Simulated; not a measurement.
# La2W2Ge6, r2SCAN: a self-consistent calculation at fixed positions

Program: an electronic-structure code (development build), plane waves with its own PAW datasets. The cell is a known structure type with other elements put in, at an estimated volume. It was generated, and needn't be a real material.

## Input

Lengths are in Å, energies in eV and positions fractional. Keys for the starting density, mixing and convergence are left out.

```yaml
crystal:
  lattice:
    - [3.134787, 5.429607, 0.0]
    - [-3.134787, 5.429607, 0.0]
    - [0.0, 0.0, 5.830328]
  atoms:
    - { symbol: La, position: [0.3333, 0.3334, 0.75] }
    - { symbol: La, position: [0.6666, 0.6667, 0.25] }
    - { symbol: W, position: [0.0, 0.0, 0.0] }
    - { symbol: W, position: [0.0, 0.0, 0.5] }
    - { symbol: Ge, position: [0.19335, 0.19335, 0.25] }
    - { symbol: Ge, position: [0.80665, 0.3867, 0.75] }
    - { symbol: Ge, position: [0.6133, 0.19335, 0.25] }
    - { symbol: Ge, position: [0.80665, 0.80665, 0.75] }
    - { symbol: Ge, position: [0.19335, 0.6133, 0.25] }
    - { symbol: Ge, position: [0.3867, 0.80665, 0.75] }
kpoints:
  mp_grid: { grid: [4, 4, 3], shift: [0.0, 0.0, 0.0] }
magnetization:
  spin_polarized: false
scf:
  occupations: { method: fermi_dirac }
  lower_state_search: "off"
hamiltonian:
  pseudopotentials: { kind: paw }
  xc: r2scan
basis:
  ecutwfc: 500
```

## Result

- Free energy: -59145.2459 eV per cell, -5914.5246 eV per atom (its zero depends on the PAW datasets)
- Energy extrapolated to zero smearing: -59145.1785 eV per cell
- Valence electrons: 134
- k-points at the start of the run: 14
- Spin: not polarised

Electrons near each atom are the smooth valence density's integral over a sphere (radii in Å: La 1.40, W 1.40, Ge 1.40). The spheres may overlap, only waves up to 11 Å⁻¹ are summed, and the values aren't ionic charges.

| Atom | Electrons |
|---|---|
| La 1 | 8.25 |
| La 2 | 8.25 |
| W 3 | 12.66 |
| W 4 | 12.66 |
| Ge 5 | 13.21 |
| Ge 6 | 13.21 |
| Ge 7 | 13.21 |
| Ge 8 | 13.21 |
| Ge 9 | 13.21 |
| Ge 10 | 13.21 |

Long-wave Fourier components of the smooth valence density, as its integral over the cell times exp(-iG·r), in electrons:

| h k l | d, Å | Re | Im |
|---|---|---|---|
| 0 1 0 | 5.430 | 13.5 | 0.00 |
| 1 0 0 | 5.430 | 13.5 | 0.00 |
| 1 1 0 | 5.430 | 13.5 | 0.00 |
| 0 1 1 | 3.973 | -17.0 | 0.00 |
| 0 1 -1 | 3.973 | 17.0 | 0.00 |
| 1 0 1 | 3.973 | -17.0 | 0.00 |
| 1 0 -1 | 3.973 | 17.0 | 0.00 |
| 1 1 1 | 3.973 | 17.0 | 0.00 |
| 1 1 -1 | 3.973 | -17.0 | 0.00 |
| 1 -1 0 | 3.135 | 8.87 | 0.01 |
| 1 2 0 | 3.135 | 8.87 | 0.00 |
| 2 1 0 | 3.135 | 8.87 | 0.00 |
| 0 0 2 | 2.915 | -50.3 | 0.00 |
| 0 2 0 | 2.715 | -15.2 | 0.00 |

This state isn't known to be the ground state.
